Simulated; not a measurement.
# Th2Co4, r2SCAN: a self-consistent calculation at fixed positions

Program: an electronic-structure code (development build), plane waves with its own PAW datasets. The cell matches entry 2310523 of the Crystallography Open Database, at 1.018 times its volume per atom.

## Input

Lengths are in Å, energies in eV and positions fractional. Keys for the starting density, mixing and convergence are left out.

```yaml
crystal:
  lattice:
    - [-2.0193076, 2.0193076, 4.90870291]
    - [4.0386152, -4.0386152, 9.81740582]
    - [2.0193076, 2.0193076, -4.90870291]
  atoms:
    - { symbol: Th, position: [0.0, 0.0, 0.0], spin: 0.0 }
    - { symbol: Th, position: [0.0, 0.5, 0.0], spin: 0.0 }
    - { symbol: Co, position: [0.75, 0.125, 0.5], spin: 3.0 }
    - { symbol: Co, position: [0.75, 0.625, 0.5], spin: -3.0 }
    - { symbol: Co, position: [0.25, 0.375, 0.5], spin: 3.0 }
    - { symbol: Co, position: [0.25, 0.875, 0.5], spin: -3.0 }
kpoints:
  mp_grid: { grid: [5, 3, 6], shift: [0.5, 0.5, 0.0] }
magnetization:
  spin_polarized: true
scf:
  occupations: { method: fermi_dirac }
hamiltonian:
  pseudopotentials: { kind: paw }
  xc: r2scan
basis:
  ecutwfc: 500
```

## Result

- Free energy: -47010.3360 eV per cell, -7835.0560 eV per atom (its zero depends on the PAW datasets)
- Energy extrapolated to zero smearing: -47010.2605 eV per cell
- Valence electrons: 92
- k-points at the start of the run: 46
- Spin: collinear
- Total spin moment of the cell: about 0.0 μB

Electrons near each atom are the smooth valence density's integral over a sphere (radii in Å: Th 1.40, Co 1.39). The spheres may overlap, only waves up to 11 Å⁻¹ are summed, and the values aren't ionic charges. The spin moments are the program's own, from other spheres that don't overlap.

| Atom | Electrons | Spin moment, μB |
|---|---|---|
| Th 1 | 8.40 | 0.00 |
| Th 2 | 8.40 | 0.00 |
| Co 3 | 16.05 | 1.84 |
| Co 4 | 16.05 | -1.84 |
| Co 5 | 16.05 | 1.84 |
| Co 6 | 16.05 | -1.84 |

Long-wave Fourier components of the smooth valence density, as its integral over the cell times exp(-iG·r), in electrons:

| h k l | d, Å | Re | Im |
|---|---|---|---|
| 1 2 -1 | 4.909 | -45.2 | 0.00 |
| 0 2 0 | 3.735 | 10.8 | 0.00 |
| 0 2 -1 | 3.735 | 10.8 | 0.00 |
| 1 0 0 | 3.735 | 10.8 | 0.00 |
| 1 0 -1 | 3.735 | 10.8 | 0.00 |
| 0 0 1 | 2.856 | -42.1 | 0.00 |
| 1 -2 0 | 2.856 | -42.1 | 0.00 |
| 1 4 -2 | 2.543 | 5.13 | 0.00 |
| 1 4 -1 | 2.543 | 5.14 | 0.00 |
| 2 2 -2 | 2.543 | 5.06 | 0.00 |
| 2 2 -1 | 2.543 | 5.15 | 0.00 |
| 0 4 -1 | 2.468 | 49.3 | 0.00 |
| 1 2 0 | 2.468 | 49.3 | 0.00 |
| 1 2 -2 | 2.468 | 49.4 | 0.00 |

This state isn't known to be the ground state.
